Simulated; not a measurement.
# O12P2, PBE: a self-consistent calculation at fixed positions

Program: an electronic-structure code (development build), plane waves with its own PAW datasets. The cell is a known structure type with other elements put in, then strained and with its atoms displaced. It was generated, and needn't be a real material.

## Input

Lengths are in Å, energies in eV and positions fractional. Keys for the starting density, mixing and convergence are left out.

```yaml
crystal:
  lattice:
    - [3.600051, 3.716878, 0.022833]
    - [3.531022, -3.646016, -0.080221]
    - [3.382081, -0.058525, -6.24105]
  atoms:
    - { symbol: O, position: [0.75819, 0.271692, 0.517934] }
    - { symbol: O, position: [0.266492, 0.748616, 0.995258] }
    - { symbol: P, position: [0.865777, 0.621129, 0.766896] }
    - { symbol: P, position: [0.633095, 0.861317, 0.273835] }
    - { symbol: O, position: [0.069677, 0.415321, 0.279529] }
    - { symbol: O, position: [0.403752, 0.090373, 0.774845] }
    - { symbol: O, position: [0.941938, 0.878667, 0.572425] }
    - { symbol: O, position: [0.87842, 0.908473, 0.08346] }
    - { symbol: O, position: [0.073866, 0.527802, 0.86483] }
    - { symbol: O, position: [0.557996, 0.054172, 0.365912] }
    - { symbol: O, position: [0.806429, 0.398067, 0.728508] }
    - { symbol: O, position: [0.378094, 0.805282, 0.217519] }
    - { symbol: O, position: [0.579431, 0.534588, 0.944398] }
    - { symbol: O, position: [0.5771, 0.566128, 0.443381] }
kpoints:
  mp_grid: { grid: [4, 4, 3], shift: [0.5, 0.0, 0.5] }
magnetization:
  spin_polarized: false
scf:
  occupations: { method: cold, width: 0.1546 }
  lower_state_search: "off"
hamiltonian:
  pseudopotentials: { kind: paw }
  xc: pbe
total_charge: 1
basis:
  ecutwfc: 420
```

## Result

- Free energy: -8285.0423 eV per cell, -591.7887 eV per atom (its zero depends on the PAW datasets)
- Energy extrapolated to zero smearing: -8285.0538 eV per cell
- Valence electrons: 81
- k-points at the start of the run: 24
- Spin: not polarised

Electrons near each atom are the smooth valence density's integral over a sphere (radii in Å: O 0.95, P 1.39). The spheres may overlap, only waves up to 11 Å⁻¹ are summed, and the values aren't ionic charges.

| Atom | Electrons |
|---|---|
| O 1 | 5.05 |
| O 2 | 5.03 |
| P 3 | 11.89 |
| P 4 | 11.24 |
| O 5 | 5.08 |
| O 6 | 5.09 |
| O 7 | 5.77 |
| O 8 | 5.76 |
| O 9 | 5.69 |
| O 10 | 5.87 |
| O 11 | 5.94 |
| O 12 | 5.57 |
| O 13 | 5.60 |
| O 14 | 5.68 |

Long-wave Fourier components of the smooth valence density, as its integral over the cell times exp(-iG·r), in electrons:

| h k l | d, Å | Re | Im |
|---|---|---|---|
| 0 0 1 | 6.212 | -0.14 | 0.52 |
| 1 0 0 | 4.834 | -2.47 | 10.7 |
| 1 0 1 | 4.713 | -1.40 | -4.53 |
| 0 1 1 | 4.705 | 2.73 | 1.69 |
| 0 1 0 | 4.689 | -5.23 | 9.56 |
| 1 -1 0 | 3.680 | -12.2 | -2.04 |
| 1 1 1 | 3.564 | 0.81 | 1.15 |
| 1 0 -1 | 3.289 | 5.64 | -17.2 |
| 0 1 2 | 3.216 | 3.58 | -5.29 |
| 1 -1 -1 | 3.207 | -16.1 | 2.26 |
| 0 1 -1 | 3.200 | -9.36 | 16.9 |
| 1 0 2 | 3.177 | 2.75 | -4.59 |
| 1 -1 1 | 3.127 | 15.6 | 1.79 |
| 1 1 0 | 3.120 | 1.27 | -2.64 |

This state isn't known to be the ground state.
